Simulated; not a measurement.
# Pr4Au2P4O2, PBE: a self-consistent calculation at fixed positions

Program: an electronic-structure code (development build), plane waves with its own PAW datasets. The cell is strained, with displaced atoms. It was generated, and needn't be a real material.

## Input

Lengths are in Å, energies in eV and positions fractional. Keys for the starting density, mixing and convergence are left out.

```yaml
crystal:
  lattice:
    - [0.025516, 4.252399, -0.082106]
    - [7.672679, -2.080825, 0.07191]
    - [-1.059794, 2.26586, -7.566637]
  atoms:
    - { symbol: Pr, position: [0.162344, 0.950171, 0.673852] }
    - { symbol: Pr, position: [0.870235, 0.038995, 0.294605] }
    - { symbol: Pr, position: [0.158142, 0.628377, 0.274101] }
    - { symbol: Pr, position: [0.82326, 0.405121, 0.733735] }
    - { symbol: Au, position: [0.460891, 0.694878, 0.852762] }
    - { symbol: Au, position: [0.593307, 0.291676, 0.108283] }
    - { symbol: P, position: [0.096593, 0.25353, 0.995549] }
    - { symbol: P, position: [0.851783, 0.735847, 0.062414] }
    - { symbol: P, position: [0.541753, 0.657915, 0.548463] }
    - { symbol: P, position: [0.458622, 0.349428, 0.45096] }
    - { symbol: O, position: [0.266907, 0.906255, 0.360738] }
    - { symbol: O, position: [0.750325, 0.079518, 0.635099] }
kpoints:
  mp_grid: { grid: [5, 3, 3], shift: [0.5, 0.0, 0.5] }
magnetization:
  spin_polarized: false
scf:
  occupations: { method: fermi_dirac }
  lower_state_search: "off"
hamiltonian:
  pseudopotentials: { kind: paw }
  xc: pbe
basis:
  ecutwfc: 420
```

## Result

- Free energy: -58206.2814 eV per cell, -4850.5235 eV per atom (its zero depends on the PAW datasets)
- Energy extrapolated to zero smearing: -58205.4208 eV per cell
- Valence electrons: 122
- k-points at the start of the run: 23
- Spin: not polarised

Electrons near each atom are the smooth valence density's integral over a sphere (radii in Å: Pr 1.40, Au 1.40, P 1.39, O 0.95). The spheres may overlap, only waves up to 11 Å⁻¹ are summed, and the values aren't ionic charges.

| Atom | Electrons |
|---|---|
| Pr 1 | 10.41 |
| Pr 2 | 10.42 |
| Pr 3 | 10.55 |
| Pr 4 | 10.39 |
| Au 5 | 18.00 |
| Au 6 | 18.18 |
| P 7 | 4.98 |
| P 8 | 4.58 |
| P 9 | 4.73 |
| P 10 | 4.50 |
| O 11 | 5.70 |
| O 12 | 5.61 |

Long-wave Fourier components of the smooth valence density, as its integral over the cell times exp(-iG·r), in electrons:

| h k l | d, Å | Re | Im |
|---|---|---|---|
| 0 1 0 | 7.603 | -1.50 | 2.61 |
| 0 0 1 | 7.517 | 5.76 | 0.57 |
| 0 1 -1 | 5.783 | -3.72 | -1.20 |
| 0 1 1 | 4.995 | -24.1 | -8.17 |
| 1 -1 1 | 4.011 | -9.26 | 2.56 |
| 1 0 0 | 3.968 | -10.5 | 4.66 |
| 1 0 1 | 3.964 | -14.0 | 0.11 |
| 1 -1 0 | 3.859 | -9.47 | -1.23 |
| 0 2 0 | 3.802 | -10.4 | -1.47 |
| 0 0 2 | 3.759 | -18.1 | -3.48 |
| 0 2 -1 | 3.611 | -24.5 | -3.57 |
| 0 1 -2 | 3.583 | 22.6 | -4.58 |
| 1 -1 2 | 3.286 | -12.1 | -1.18 |
| 1 1 0 | 3.253 | 31.3 | -3.53 |

This state isn't known to be the ground state.
